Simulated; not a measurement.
# La2Ru4Si4, PBE: a self-consistent calculation at fixed positions

Program: an electronic-structure code (development build), plane waves with its own PAW datasets. The cell is strained, with displaced atoms. It was generated, and needn't be a real material.

## Input

Lengths are in Å, energies in eV and positions fractional. Keys for the starting density, mixing and convergence are left out.

```yaml
crystal:
  lattice:
    - [-2.133109, 2.049591, 4.88753]
    - [4.188512, -0.029559, -0.020417]
    - [2.073992, 6.160686, -4.91765]
  atoms:
    - { symbol: La, position: [0.016223, 0.959932, 0.01227] }
    - { symbol: La, position: [0.505322, 0.982261, 0.495174] }
    - { symbol: Ru, position: [0.150475, 0.273119, 0.659518] }
    - { symbol: Ru, position: [0.607283, 0.215311, 0.132892] }
    - { symbol: Ru, position: [0.399588, 0.770906, 0.872387] }
    - { symbol: Ru, position: [0.891866, 0.768288, 0.399806] }
    - { symbol: Si, position: [0.069966, 0.389648, 0.323753] }
    - { symbol: Si, position: [0.569694, 0.386013, 0.795385] }
    - { symbol: Si, position: [0.409066, 0.629729, 0.196305] }
    - { symbol: Si, position: [0.913385, 0.591204, 0.691472] }
kpoints:
  mp_grid: { grid: [4, 5, 3], shift: [0.0, 0.0, 0.5] }
magnetization:
  spin_polarized: false
scf:
  occupations: { method: fermi_dirac }
  lower_state_search: "off"
hamiltonian:
  pseudopotentials: { kind: paw }
  xc: pbe
basis:
  ecutwfc: 420
```

## Result

- Free energy: -38563.9760 eV per cell, -3856.3976 eV per atom (its zero depends on the PAW datasets)
- Energy extrapolated to zero smearing: -38563.8607 eV per cell
- Valence electrons: 102
- k-points at the start of the run: 31
- Spin: not polarised

Electrons near each atom are the smooth valence density's integral over a sphere (radii in Å: La 1.40, Ru 1.40, Si 1.40). The spheres may overlap, only waves up to 11 Å⁻¹ are summed, and the values aren't ionic charges.

| Atom | Electrons |
|---|---|
| La 1 | 8.35 |
| La 2 | 8.38 |
| Ru 3 | 15.50 |
| Ru 4 | 15.32 |
| Ru 5 | 15.35 |
| Ru 6 | 15.39 |
| Si 7 | 3.88 |
| Si 8 | 4.24 |
| Si 9 | 3.93 |
| Si 10 | 4.09 |

Long-wave Fourier components of the smooth valence density, as its integral over the cell times exp(-iG·r), in electrons:

| h k l | d, Å | Re | Im |
|---|---|---|---|
| 0 0 1 | 7.589 | -0.39 | 2.60 |
| 1 0 0 | 5.084 | -3.04 | -2.55 |
| 1 0 -1 | 4.885 | -36.2 | -1.84 |
| 1 -1 -1 | 3.863 | 5.96 | -2.91 |
| 0 1 0 | 3.836 | 9.31 | 2.28 |
| 0 0 2 | 3.794 | 2.95 | 0.11 |
| 1 0 1 | 3.774 | 4.62 | -1.61 |
| 1 -1 0 | 3.689 | -1.23 | 0.04 |
| 0 1 1 | 3.636 | 3.10 | -5.49 |
| 1 0 -2 | 3.538 | 2.69 | 3.79 |
| 0 1 -1 | 3.244 | 2.22 | 1.82 |
| 1 -1 -2 | 3.240 | 1.12 | -5.92 |
| 1 -1 1 | 2.953 | -26.1 | 3.33 |
| 0 1 2 | 2.911 | -23.6 | 9.89 |

This state isn't known to be the ground state.
